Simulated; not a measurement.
# Be2Li2F2, a composed functional: a self-consistent calculation at fixed positions

Program: an electronic-structure code (development build), plane waves with its own PAW datasets. The cell is a known structure type with other elements put in, at an estimated volume. It was generated, and needn't be a real material.

## Input

Lengths are in Å, energies in eV and positions fractional. Keys for the starting density, mixing and convergence are left out.

```yaml
crystal:
  lattice:
    - [3.385097, 0.0, 0.0]
    - [0.0, 3.385097, 0.0]
    - [0.0, 0.0, 5.64526]
  atoms:
    - { symbol: Be, position: [0.0, 0.0, 0.0] }
    - { symbol: Be, position: [0.5, 0.5, 0.0] }
    - { symbol: Li, position: [0.5, 0.0, 0.659] }
    - { symbol: Li, position: [0.0, 0.5, 0.341] }
    - { symbol: F, position: [0.5, 0.0, 0.219] }
    - { symbol: F, position: [0.0, 0.5, 0.781] }
kpoints:
  mp_grid: { grid: [5, 5, 3], shift: [0.5, 0.5, 0.0] }
magnetization:
  spin_polarized: false
scf:
  occupations: { method: fermi_dirac }
  lower_state_search: "off"
hamiltonian:
  pseudopotentials: { kind: paw }
  xc: { exchange: rpbe, correlation: vwn5 }
basis:
  ecutwfc: 420
```

## Result

- Free energy: -2246.6016 eV per cell, -374.4336 eV per atom (its zero depends on the PAW datasets)
- Energy extrapolated to zero smearing: -2246.5781 eV per cell
- Valence electrons: 24
- k-points at the start of the run: 12
- Spin: not polarised

Electrons near each atom are the smooth valence density's integral over a sphere (radii in Å: Be 1.31, Li 1.40, F 0.96). The spheres may overlap, only waves up to 11 Å⁻¹ are summed, and the values aren't ionic charges.

| Atom | Electrons |
|---|---|
| Be 1 | 1.80 |
| Be 2 | 1.80 |
| Li 3 | 2.68 |
| Li 4 | 2.68 |
| F 5 | 6.69 |
| F 6 | 6.69 |

Long-wave Fourier components of the smooth valence density, as its integral over the cell times exp(-iG·r), in electrons:

| h k l | d, Å | Re | Im |
|---|---|---|---|
| 0 0 1 | 5.645 | 2.77 | 0.00 |
| 0 1 1 | 2.903 | 0.00 | -7.34 |
| 0 1 -1 | 2.903 | 0.00 | 7.34 |
| 1 0 1 | 2.903 | 0.00 | 7.34 |
| 1 0 -1 | 2.903 | 0.00 | -7.34 |
| 0 0 2 | 2.823 | -10.4 | 0.00 |
| 1 1 0 | 2.394 | -12.5 | 0.00 |
| 1 -1 0 | 2.394 | -12.5 | 0.00 |
| 1 1 1 | 2.204 | 0.14 | 0.00 |
| 1 1 -1 | 2.204 | 0.14 | 0.00 |
| 1 -1 1 | 2.204 | 0.14 | 0.00 |
| 1 -1 -1 | 2.204 | 0.14 | 0.00 |
| 0 1 2 | 2.168 | 0.00 | -5.88 |
| 0 1 -2 | 2.168 | 0.00 | 5.88 |

This state isn't known to be the ground state.
